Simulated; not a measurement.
# SiLiGa, HSE06: a self-consistent calculation at fixed positions

Program: an electronic-structure code (development build), plane waves with its own PAW datasets. The cell matches entry 1522611 of the Crystallography Open Database, at 1.037 times its volume per atom.

## Input

Lengths are in Å, energies in eV and positions fractional. Keys for the starting density, mixing and convergence are left out.

```yaml
crystal:
  lattice:
    - [0.0, 3.082984, 3.082984]
    - [3.082984, 0.0, 3.082984]
    - [3.082984, 3.082984, 0.0]
  atoms:
    - { symbol: Si, position: [0.5, 0.5, 0.5] }
    - { symbol: Li, position: [0.0, 0.0, 0.0] }
    - { symbol: Ga, position: [0.25, 0.25, 0.25] }
kpoints:
  mp_grid: { grid: [3, 3, 3], shift: [0, 0, 0] }
magnetization:
  spin_polarized: false
scf:
  occupations: { method: fermi_dirac }
hamiltonian:
  pseudopotentials: { kind: paw }
  xc: hse06
basis:
  ecutwfc: 420
```

## Result

The hybrid ran on the mesh above. Its free energy and density were then corrected to a 5×5×5 mesh, by adding the change that a PBE run showed between the two meshes.

- Free energy: -4624.7202 eV per cell, -1541.5734 eV per atom (its zero depends on the PAW datasets)
- Valence electrons: 20
- k-points at the start of the run: 4
- Spin: not polarised

Electrons near each atom are the smooth valence density's integral over a sphere (radii in Å: Si 1.40, Li 1.40, Ga 1.40). The spheres may overlap, only waves up to 11 Å⁻¹ are summed, and the values aren't ionic charges.

| Atom | Electrons |
|---|---|
| Si 1 | 3.04 |
| Li 2 | 2.58 |
| Ga 3 | 12.06 |

Long-wave Fourier components of the smooth valence density, as its integral over the cell times exp(-iG·r), in electrons:

| h k l | d, Å | Re | Im |
|---|---|---|---|
| 0 0 1 | 3.560 | 0.37 | -9.90 |
| 0 1 0 | 3.560 | 0.37 | -9.90 |
| 1 0 0 | 3.560 | 0.37 | -9.90 |
| 1 1 1 | 3.560 | 0.37 | 9.90 |
| 0 1 1 | 3.083 | -6.25 | 0.00 |
| 1 0 1 | 3.083 | -6.25 | 0.00 |
| 1 1 0 | 3.083 | -6.25 | 0.00 |
| 1 2 1 | 2.180 | 9.04 | 0.00 |
| 2 1 1 | 2.180 | 9.04 | 0.00 |
| 0 1 -1 | 2.180 | 9.04 | 0.00 |
| 1 0 -1 | 2.180 | 9.04 | 0.00 |
| 1 1 2 | 2.180 | 9.04 | 0.00 |
| 1 -1 0 | 2.180 | 9.04 | 0.00 |
| 1 1 -1 | 1.859 | 1.58 | -6.47 |

This state isn't known to be the ground state.
